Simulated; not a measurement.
# H4O4Pb4Br4, PBE: a self-consistent calculation at fixed positions

Program: an electronic-structure code (development build), plane waves with its own PAW datasets. The cell matches entry 1521754 of the Crystallography Open Database, at 1.000 times its volume per atom.

## Input

Lengths are in Å, energies in eV and positions fractional. Keys for the starting density, mixing and convergence are left out.

```yaml
crystal:
  lattice:
    - [7.391728, 0.0, 0.0]
    - [0.0, 4.088679, 0.0]
    - [0.0, 0.0, 10.022565]
  atoms:
    - { symbol: H, position: [0.2985, 0.25, 0.3863] }
    - { symbol: H, position: [0.2015, 0.75, 0.8863] }
    - { symbol: H, position: [0.7985, 0.25, 0.1137] }
    - { symbol: H, position: [0.7015, 0.75, 0.6137] }
    - { symbol: O, position: [0.379, 0.25, 0.4617] }
    - { symbol: O, position: [0.121, 0.75, 0.9617] }
    - { symbol: O, position: [0.879, 0.25, 0.0383] }
    - { symbol: O, position: [0.621, 0.75, 0.5383] }
    - { symbol: Pb, position: [0.1941, 0.25, 0.0832] }
    - { symbol: Pb, position: [0.3059, 0.75, 0.5832] }
    - { symbol: Pb, position: [0.6941, 0.25, 0.4168] }
    - { symbol: Pb, position: [0.8059, 0.75, 0.9168] }
    - { symbol: Br, position: [0.0536, 0.75, 0.32] }
    - { symbol: Br, position: [0.4464, 0.25, 0.82] }
    - { symbol: Br, position: [0.5536, 0.75, 0.18] }
    - { symbol: Br, position: [0.9464, 0.25, 0.68] }
kpoints:
  mp_grid: { grid: [3, 5, 2], shift: [0.0, 0.0, 0.5] }
magnetization:
  spin_polarized: false
scf:
  occupations: { method: fermi_dirac }
  lower_state_search: "off"
hamiltonian:
  pseudopotentials: { kind: paw }
  xc: pbe
basis:
  ecutwfc: 420
```

## Result

- Free energy: -61098.5265 eV per cell, -3818.6579 eV per atom (its zero depends on the PAW datasets)
- Energy extrapolated to zero smearing: -61098.5265 eV per cell
- Valence electrons: 112
- k-points at the start of the run: 6
- Spin: not polarised

Electrons near each atom are the smooth valence density's integral over a sphere (radii in Å: H 0.66, O 0.95, Pb 1.40, Br 1.40). The spheres may overlap, only waves up to 11 Å⁻¹ are summed, and the values aren't ionic charges.

| Atom | Electrons |
|---|---|
| H 1 | 1.07 |
| H 2 | 1.07 |
| H 3 | 1.07 |
| H 4 | 1.07 |
| O 5 | 5.83 |
| O 6 | 5.83 |
| O 7 | 5.83 |
| O 8 | 5.83 |
| Pb 9 | 11.82 |
| Pb 10 | 11.82 |
| Pb 11 | 11.82 |
| Pb 12 | 11.82 |
| Br 13 | 6.06 |
| Br 14 | 6.06 |
| Br 15 | 6.06 |
| Br 16 | 6.06 |

Long-wave Fourier components of the smooth valence density, as its integral over the cell times exp(-iG·r), in electrons:

| h k l | d, Å | Re | Im |
|---|---|---|---|
| 1 0 1 | 5.949 | 21.1 | 0.00 |
| 1 0 -1 | 5.949 | 21.1 | 0.00 |
| 0 0 2 | 5.011 | 28.1 | 0.00 |
| 1 0 2 | 4.148 | -17.7 | 0.00 |
| 1 0 -2 | 4.148 | 17.7 | 0.00 |
| 0 1 1 | 3.786 | -9.84 | 0.00 |
| 0 1 -1 | 3.786 | 9.84 | 0.00 |
| 2 0 0 | 3.696 | -15.9 | 0.00 |
| 2 0 1 | 3.468 | -13.6 | 0.00 |
| 2 0 -1 | 3.468 | 13.6 | 0.00 |
| 1 1 1 | 3.370 | -14.4 | 0.00 |
| 1 1 -1 | 3.370 | -14.4 | 0.00 |
| 1 -1 1 | 3.370 | 14.4 | 0.00 |
| 1 -1 -1 | 3.370 | 14.4 | 0.00 |

This state isn't known to be the ground state.
